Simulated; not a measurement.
# Al8BeCr4, a composed functional: a self-consistent calculation at fixed positions

Program: an electronic-structure code (development build), plane waves with its own PAW datasets. The cell is a known structure type with other elements put in, at an estimated volume. It was generated, and needn't be a real material.

## Input

Lengths are in Å, energies in eV and positions fractional. Keys for the starting density, mixing and convergence are left out.

```yaml
crystal:
  lattice:
    - [0.0, 0.0, 4.890094]
    - [4.264466, -4.264466, 2.445047]
    - [4.264466, 4.264466, -2.445047]
  atoms:
    - { symbol: Al, position: [0.0, 0.3435, 0.3435] }
    - { symbol: Al, position: [0.3435, 0.6565, 0.3435] }
    - { symbol: Al, position: [0.0, 0.6565, 0.6565] }
    - { symbol: Al, position: [0.6565, 0.3435, 0.6565] }
    - { symbol: Be, position: [0.0, 0.0, 0.0] }
    - { symbol: Al, position: [0.5, 0.784, 0.784] }
    - { symbol: Al, position: [0.284, 0.216, 0.784] }
    - { symbol: Al, position: [0.5, 0.216, 0.216] }
    - { symbol: Al, position: [0.716, 0.784, 0.216] }
    - { symbol: Cr, position: [0.5, 0.0, 0.5] }
    - { symbol: Cr, position: [0.5, 0.5, 0.0] }
    - { symbol: Cr, position: [0.0, 0.0, 0.5] }
    - { symbol: Cr, position: [0.0, 0.5, 0.0] }
kpoints:
  mp_grid: { grid: [4, 3, 3], shift: [0.5, 0.5, 0.5] }
magnetization:
  spin_polarized: false
scf:
  occupations: { method: fermi_dirac, width: 0.0828 }
  lower_state_search: "off"
hamiltonian:
  pseudopotentials: { kind: paw }
  xc:
    exchange: { pbe: { weight: 1.0, kappa: 0.771, mu: 0.1548 } }
    correlation: lyp
basis:
  ecutwfc: 420
```

## Result

- Free energy: -17738.5555 eV per cell, -1364.5043 eV per atom (its zero depends on the PAW datasets)
- Energy extrapolated to zero smearing: -17738.4126 eV per cell
- Valence electrons: 82
- k-points at the start of the run: 12
- Spin: not polarised

Electrons near each atom are the smooth valence density's integral over a sphere (radii in Å: Al 1.40, Be 1.31, Cr 1.40). The spheres may overlap, only waves up to 11 Å⁻¹ are summed, and the values aren't ionic charges.

| Atom | Electrons |
|---|---|
| Al 1 | 2.45 |
| Al 2 | 2.46 |
| Al 3 | 2.45 |
| Al 4 | 2.46 |
| Be 5 | 1.27 |
| Al 6 | 2.66 |
| Al 7 | 2.66 |
| Al 8 | 2.66 |
| Al 9 | 2.66 |
| Cr 10 | 13.95 |
| Cr 11 | 13.95 |
| Cr 12 | 13.95 |
| Cr 13 | 13.95 |

Long-wave Fourier components of the smooth valence density, as its integral over the cell times exp(-iG·r), in electrons:

| h k l | d, Å | Re | Im |
|---|---|---|---|
| 0 0 1 | 6.031 | -1.38 | 0.00 |
| 0 1 0 | 6.031 | -1.38 | 0.00 |
| 0 1 1 | 4.264 | -42.7 | 0.00 |
| 0 1 -1 | 4.264 | -42.7 | 0.00 |
| 1 0 0 | 4.242 | -1.08 | 0.00 |
| 1 0 -1 | 4.242 | -1.08 | 0.00 |
| 1 1 0 | 4.242 | -1.08 | 0.00 |
| 1 1 -1 | 4.242 | -1.07 | 0.00 |
| 0 0 2 | 3.015 | 35.3 | 0.00 |
| 0 2 0 | 3.015 | 35.3 | 0.00 |
| 1 0 1 | 3.008 | 0.29 | 0.00 |
| 1 0 -2 | 3.008 | 0.29 | 0.00 |
| 1 1 1 | 3.008 | 0.29 | 0.00 |
| 1 1 -2 | 3.008 | 0.30 | 0.00 |

This state isn't known to be the ground state.
